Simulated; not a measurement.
# Re2Co2, a composed functional: a self-consistent calculation at fixed positions

Program: an electronic-structure code (development build), plane waves with its own PAW datasets. The cell is a crystal's, with a point defect. It was generated, and needn't be a real material.

## Input

Lengths are in Å, energies in eV and positions fractional. Keys for the starting density, mixing and convergence are left out.

```yaml
crystal:
  lattice:
    - [1.828993, 3.265964, 0.051341]
    - [-1.802156, 3.25047, -0.007468]
    - [0.09293, 0.040026, 6.039919]
  atoms:
    - { symbol: Re, position: [0.316685, 0.361834, 0.251616] }
    - { symbol: Re, position: [0.666943, 0.642911, 0.770135] }
    - { symbol: Co, position: [0.311677, 0.321403, 0.621986] }
    - { symbol: Co, position: [0.635934, 0.669324, 0.396588] }
kpoints:
  mp_grid: { grid: [6, 6, 3], shift: [0.5, 0.5, 0.5] }
magnetization:
  spin_polarized: false
scf:
  occupations: { method: methfessel_paxton, width: 0.0129 }
  lower_state_search: "off"
hamiltonian:
  pseudopotentials: { kind: paw }
  xc:
    exchange: { pbe: { weight: 1.0, kappa: 0.761, mu: 0.1422 } }
    correlation: pbe
basis:
  ecutwfc: 420
```

## Result

- Free energy: -31686.7817 eV per cell, -7921.6954 eV per atom (its zero depends on the PAW datasets)
- Energy extrapolated to zero smearing: -31686.7817 eV per cell
- Valence electrons: 64
- k-points at the start of the run: 54
- Spin: not polarised

Electrons near each atom are the smooth valence density's integral over a sphere (radii in Å: Re 1.40, Co 1.39). The spheres may overlap, only waves up to 11 Å⁻¹ are summed, and the values aren't ionic charges.

| Atom | Electrons |
|---|---|
| Re 1 | 13.65 |
| Re 2 | 13.63 |
| Co 3 | 17.68 |
| Co 4 | 17.67 |

Long-wave Fourier components of the smooth valence density, as its integral over the cell times exp(-iG·r), in electrons:

| h k l | d, Å | Re | Im |
|---|---|---|---|
| 0 0 1 | 6.037 | -22.3 | 1.29 |
| 1 1 0 | 3.258 | -20.3 | -2.85 |
| 1 0 0 | 3.182 | -21.2 | -2.62 |
| 0 1 0 | 3.160 | -22.7 | -0.18 |
| 0 0 2 | 3.019 | -12.3 | 1.78 |
| 1 1 1 | 2.883 | 9.82 | -1.00 |
| 1 0 1 | 2.855 | 9.12 | 2.72 |
| 1 1 -1 | 2.852 | 8.20 | 4.30 |
| 0 1 -1 | 2.824 | 5.69 | 0.11 |
| 1 0 -1 | 2.776 | 9.13 | 0.71 |
| 0 1 1 | 2.776 | 10.4 | 0.34 |
| 1 1 2 | 2.229 | 21.3 | 0.71 |
| 1 0 2 | 2.228 | -15.1 | -1.27 |
| 0 1 -2 | 2.206 | 24.1 | 3.36 |

This state isn't known to be the ground state.
